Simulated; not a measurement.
# Cu4Si4Ho4, PBE +U: a self-consistent calculation at fixed positions

Program: an electronic-structure code (development build), plane waves with its own PAW datasets. The cell matches entry 1542218 of the Crystallography Open Database, at 1.015 times its volume per atom.

## Input

Lengths are in Å, energies in eV and positions fractional. Keys for the starting density, mixing and convergence are left out.

```yaml
crystal:
  lattice:
    - [4.15804744, 0.0, 7.39241937]
    - [-2.07902372, 3.60097764, 0.0]
    - [4.15804744, 0.0, -7.39241937]
  atoms:
    - { symbol: Cu, position: [0.29165, 0.6667, 0.04165], spin: 1.0 }
    - { symbol: Cu, position: [0.79165, 0.6667, 0.54165], spin: 1.0 }
    - { symbol: Cu, position: [0.2083, 0.3333, 0.4583], spin: 1.0 }
    - { symbol: Cu, position: [0.7083, 0.3333, 0.9583], spin: 1.0 }
    - { symbol: Si, position: [0.04165, 0.6667, 0.29165], spin: 0.0 }
    - { symbol: Si, position: [0.54165, 0.6667, 0.79165], spin: 0.0 }
    - { symbol: Si, position: [0.4583, 0.3333, 0.2083], spin: 0.0 }
    - { symbol: Si, position: [0.9583, 0.3333, 0.7083], spin: 0.0 }
    - { symbol: Ho, position: [0.0, 0.0, 0.0], spin: 4.0 }
    - { symbol: Ho, position: [0.5, 0.0, 0.5], spin: 4.0 }
    - { symbol: Ho, position: [0.25, 0.0, 0.75], spin: 4.0 }
    - { symbol: Ho, position: [0.75, 0.0, 0.25], spin: 4.0 }
kpoints:
  mp_grid: { grid: [3, 5, 3], shift: [0.5, 0.5, 0.5] }
magnetization:
  spin_polarized: true
scf:
  occupations: { method: fermi_dirac }
hamiltonian:
  pseudopotentials: { kind: paw }
  xc: pbe
  hubbard:
    projectors: all-electron-ortho-atomic
    sites:
      - { species: Cu, l: d, u_eff: 1.54 }
      - { species: Ho, l: f, u_eff: 3.3 }
basis:
  ecutwfc: 420
```

## Result

- Free energy: -74325.9211 eV per cell, -6193.8268 eV per atom (its zero depends on the PAW datasets)
- Energy extrapolated to zero smearing: -74325.8341 eV per cell
- Valence electrons: 176
- k-points at the start of the run: 16
- Spin: collinear
- Total spin moment of the cell: about 15.9 μB

Electrons near each atom are the smooth valence density's integral over a sphere (radii in Å: Cu 1.40, Si 1.40, Ho 1.40). The spheres may overlap, only waves up to 11 Å⁻¹ are summed, and the values aren't ionic charges. The spin moments are the program's own, from other spheres that don't overlap.

| Atom | Electrons | Spin moment, μB |
|---|---|---|
| Cu 1 | 18.82 | 0.00 |
| Cu 2 | 18.82 | 0.00 |
| Cu 3 | 18.82 | 0.00 |
| Cu 4 | 18.82 | 0.00 |
| Si 5 | 3.46 | -0.02 |
| Si 6 | 3.46 | -0.02 |
| Si 7 | 3.46 | -0.02 |
| Si 8 | 3.46 | -0.02 |
| Ho 9 | 18.82 | 3.96 |
| Ho 10 | 18.82 | 3.96 |
| Ho 11 | 18.82 | 3.96 |
| Ho 12 | 18.82 | 3.96 |

Long-wave Fourier components of the smooth valence density, as its integral over the cell times exp(-iG·r), in electrons:

| h k l | d, Å | Re | Im |
|---|---|---|---|
| 2 0 -2 | 3.696 | -9.49 | 0.00 |
| 0 1 0 | 3.601 | 25.2 | 0.00 |
| 1 0 1 | 3.601 | 25.2 | -0.01 |
| 1 -1 1 | 3.601 | 25.2 | -0.01 |
| 1 1 -1 | 3.237 | 47.5 | 0.00 |
| 1 -1 -1 | 3.237 | -47.5 | 0.00 |
| 0 0 2 | 3.237 | 47.5 | 0.01 |
| 0 1 -2 | 3.237 | -47.4 | 0.01 |
| 2 0 0 | 3.237 | -47.5 | -0.01 |
| 2 -1 0 | 3.237 | 47.4 | 0.01 |
| 2 -1 -2 | 2.579 | 75.9 | 0.00 |
| 2 1 -2 | 2.579 | 75.9 | 0.00 |
| 1 0 -3 | 2.579 | 75.9 | -0.01 |
| 1 1 -3 | 2.579 | 75.9 | -0.01 |

This state isn't known to be the ground state. An open f shell has many self-consistent states, and a run often ends in a higher one.
